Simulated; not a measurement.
# Fe2O5Sr3Be2, a composed functional: a self-consistent calculation at fixed positions

Program: an electronic-structure code (development build), plane waves with its own PAW datasets. The cell is a known structure type with other elements put in, then strained and with its atoms displaced. It was generated, and needn't be a real material.

## Input

Lengths are in Å, energies in eV and positions fractional. Keys for the starting density, mixing and convergence are left out.

```yaml
crystal:
  lattice:
    - [-6.9e-05, 3.397407, 0.021594]
    - [3.671885, -6.9e-05, 0.003736]
    - [1.823904, 1.629281, -11.425214]
  atoms:
    - { symbol: Fe, position: [0.430847, 0.429122, 0.146397] }
    - { symbol: Fe, position: [0.574452, 0.589764, 0.851768] }
    - { symbol: O, position: [0.11764, 0.589428, 0.838837] }
    - { symbol: O, position: [0.573856, 0.08507, 0.833763] }
    - { symbol: O, position: [0.91623, 0.442039, 0.162718] }
    - { symbol: O, position: [0.381916, 0.910836, 0.168592] }
    - { symbol: Sr, position: [0.171744, 0.160043, 0.705523] }
    - { symbol: Sr, position: [0.824951, 0.849579, 0.295424] }
    - { symbol: Be, position: [0.294476, 0.299477, 0.401229] }
    - { symbol: Be, position: [0.69398, 0.733751, 0.594554] }
    - { symbol: Sr, position: [0.007315, 0.993212, 0.003361] }
    - { symbol: O, position: [0.489628, 0.507504, 0.001666] }
kpoints:
  mp_grid: { grid: [5, 5, 2], shift: [0.0, 0.0, 0.0] }
magnetization:
  spin_polarized: false
scf:
  occupations: { method: fermi_dirac }
  lower_state_search: "off"
hamiltonian:
  pseudopotentials: { kind: paw }
  xc: { exchange: r2scan, correlation: pbe }
basis:
  ecutwfc: 500
```

## Result

- Free energy: -22661.2959 eV per cell, -1888.4413 eV per atom (its zero depends on the PAW datasets)
- Energy extrapolated to zero smearing: -22661.1249 eV per cell
- Valence electrons: 96
- k-points at the start of the run: 26
- Spin: not polarised

Electrons near each atom are the smooth valence density's integral over a sphere (radii in Å: Fe 1.40, O 0.95, Sr 1.40, Be 1.31). The spheres may overlap, only waves up to 11 Å⁻¹ are summed, and the values aren't ionic charges.

| Atom | Electrons |
|---|---|
| Fe 1 | 18.75 |
| Fe 2 | 18.75 |
| O 3 | 6.06 |
| O 4 | 5.95 |
| O 5 | 6.02 |
| O 6 | 5.94 |
| Sr 7 | 8.51 |
| Sr 8 | 8.51 |
| Be 9 | 1.46 |
| Be 10 | 1.44 |
| Sr 11 | 8.33 |
| O 12 | 6.06 |

Long-wave Fourier components of the smooth valence density, as its integral over the cell times exp(-iG·r), in electrons:

| h k l | d, Å | Re | Im |
|---|---|---|---|
| 0 0 1 | 11.437 | 37.7 | -0.25 |
| 0 0 2 | 5.719 | -17.5 | -0.31 |
| 0 0 3 | 3.812 | -23.5 | -0.64 |
| 0 1 0 | 3.627 | -15.2 | 2.60 |
| 0 1 1 | 3.624 | -14.9 | 2.37 |
| 1 0 0 | 3.366 | -16.8 | -2.07 |
| 1 0 1 | 3.354 | -13.4 | -2.48 |
| 0 1 -1 | 3.311 | -12.9 | 0.94 |
| 0 1 2 | 3.306 | -13.0 | 0.85 |
| 1 0 -1 | 3.118 | -12.8 | -0.29 |
| 1 0 2 | 3.089 | -10.3 | -0.89 |
| 0 1 -2 | 2.866 | 13.6 | -1.36 |
| 0 1 3 | 2.861 | 12.0 | -1.00 |
| 0 0 4 | 2.859 | -16.0 | -0.83 |

This state isn't known to be the ground state.
